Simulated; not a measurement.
# Cl6Y2, PBE: a self-consistent calculation at fixed positions

Program: an electronic-structure code (development build), plane waves with its own PAW datasets. The cell is disordered. It was generated, and needn't be a real material.

## Input

Lengths are in Å, energies in eV and positions fractional. Keys for the starting density, mixing and convergence are left out.

```yaml
crystal:
  lattice:
    - [6.550122, 0.452199, 0.617939]
    - [1.662025, 6.135808, -3.743609]
    - [-0.951595, 1.735559, 5.695138]
  atoms:
    - { symbol: Cl, position: [0.105507, 0.409615, 0.446302] }
    - { symbol: Cl, position: [0.51695, 0.422858, 0.281553] }
    - { symbol: "Y", position: [0.309534, 0.918566, 0.346638] }
    - { symbol: "Y", position: [0.766162, 0.248208, 0.736663] }
    - { symbol: Cl, position: [0.529277, 0.729596, 0.792396] }
    - { symbol: Cl, position: [0.824433, 0.648713, 0.221833] }
    - { symbol: Cl, position: [0.759903, 0.021116, 0.158042] }
    - { symbol: Cl, position: [0.053413, 0.725302, 0.848056] }
kpoints:
  mp_grid: { grid: [3, 3, 3], shift: [0.0, 0.0, 0.5] }
magnetization:
  spin_polarized: false
scf:
  occupations: { method: fermi_dirac }
  lower_state_search: "off"
hamiltonian:
  pseudopotentials: { kind: paw }
  xc: pbe
basis:
  ecutwfc: 420
```

## Result

- Free energy: -14177.6445 eV per cell, -1772.2056 eV per atom (its zero depends on the PAW datasets)
- Energy extrapolated to zero smearing: -14177.5174 eV per cell
- Valence electrons: 64
- k-points at the start of the run: 14
- Spin: not polarised

Electrons near each atom are the smooth valence density's integral over a sphere (radii in Å: Cl 1.28, Y 1.40). The spheres may overlap, only waves up to 11 Å⁻¹ are summed, and the values aren't ionic charges.

| Atom | Electrons |
|---|---|
| Cl 1 | 6.03 |
| Cl 2 | 6.09 |
| Y 3 | 8.40 |
| Y 4 | 8.42 |
| Cl 5 | 6.08 |
| Cl 6 | 6.06 |
| Cl 7 | 6.08 |
| Cl 8 | 6.06 |

Long-wave Fourier components of the smooth valence density, as its integral over the cell times exp(-iG·r), in electrons:

| h k l | d, Å | Re | Im |
|---|---|---|---|
| 0 1 0 | 6.903 | -2.43 | 5.87 |
| 1 0 0 | 6.412 | -0.65 | 8.07 |
| 0 0 1 | 5.795 | -2.87 | -6.60 |
| 1 1 0 | 5.348 | 4.77 | -1.36 |
| 0 1 -1 | 5.187 | 2.41 | 8.83 |
| 1 1 -1 | 4.383 | 1.73 | -0.31 |
| 1 0 1 | 4.336 | -2.82 | 11.8 |
| 1 0 -1 | 4.264 | 3.94 | 5.61 |
| 1 -1 0 | 4.239 | -8.38 | -0.67 |
| 0 1 1 | 3.942 | 3.50 | 4.51 |
| 1 -1 1 | 3.755 | -3.00 | -8.40 |
| 1 1 1 | 3.594 | 3.37 | 13.2 |
| 0 2 0 | 3.452 | -4.16 | 4.74 |
| 0 2 -1 | 3.400 | -10.5 | 11.0 |

This state isn't known to be the ground state.
